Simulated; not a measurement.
# Pd2SmAl3, r2SCAN: a self-consistent calculation at fixed positions

Program: an electronic-structure code (development build), plane waves with its own PAW datasets. The cell matches entry 1522065 of the Crystallography Open Database, at 1.038 times its volume per atom.

## Input

Lengths are in Å, energies in eV and positions fractional. Keys for the starting density, mixing and convergence are left out.

```yaml
crystal:
  lattice:
    - [5.48164149, 0.0, 0.0]
    - [-2.74082074, 4.74723864, 0.0]
    - [0.0, 0.0, 4.25288736]
  atoms:
    - { symbol: Pd, position: [0.3333, 0.6667, 0.0] }
    - { symbol: Pd, position: [0.6666, 0.3333, 0.0] }
    - { symbol: Sm, position: [0.0, 0.0, 0.0] }
    - { symbol: Al, position: [0.5, 0.0, 0.5] }
    - { symbol: Al, position: [0.5, 0.5, 0.5] }
    - { symbol: Al, position: [0.0, 0.5, 0.5] }
kpoints:
  mp_grid: { grid: [4, 4, 4], shift: [0.0, 0.0, 0.0] }
magnetization:
  spin_polarized: false
scf:
  occupations: { method: methfessel_paxton, width: 0.0123 }
hamiltonian:
  pseudopotentials: { kind: paw }
  xc: r2scan
basis:
  ecutwfc: 500
```

## Result

- Free energy: -23850.7495 eV per cell, -3975.1249 eV per atom (its zero depends on the PAW datasets)
- Energy extrapolated to zero smearing: -23850.7494 eV per cell
- Valence electrons: 61
- k-points at the start of the run: 36 (the crystal's symmetry wasn't imposed)
- Spin: not polarised

Electrons near each atom are the smooth valence density's integral over a sphere (radii in Å: Pd 1.40, Sm 1.40, Al 1.40). The spheres may overlap, only waves up to 11 Å⁻¹ are summed, and the values aren't ionic charges.

| Atom | Electrons |
|---|---|
| Pd 1 | 17.45 |
| Pd 2 | 17.45 |
| Sm 3 | 13.64 |
| Al 4 | 2.21 |
| Al 5 | 2.21 |
| Al 6 | 2.21 |

Long-wave Fourier components of the smooth valence density, as the integral over the cell of the density times exp(-iG·r), in electrons:

| h k l | d, Å | Re | Im |
|---|---|---|---|
| 1 0 0 | 4.747 | -4.57 | 0.00 |
| 1 -1 0 | 4.747 | -4.57 | 0.00 |
| 0 1 0 | 4.747 | -4.56 | 0.00 |
| 0 0 1 | 4.253 | 36.2 | 0.00 |
| 1 0 1 | 3.168 | -2.44 | 0.00 |
| 1 0 -1 | 3.168 | -2.44 | 0.00 |
| 1 -1 1 | 3.168 | -2.44 | 0.00 |
| 1 -1 -1 | 3.168 | -2.44 | 0.00 |
| 0 1 1 | 3.168 | -2.44 | 0.00 |
| 0 1 -1 | 3.168 | -2.43 | 0.00 |
| 2 -1 0 | 2.741 | 29.1 | 0.01 |
| 1 1 0 | 2.741 | 29.1 | 0.01 |
| 1 -2 0 | 2.741 | 29.1 | 0.01 |
| 2 0 0 | 2.374 | -2.55 | -0.01 |

This state isn't known to be the ground state. Spin polarisation was switched off, and a magnetic state may lie much lower.
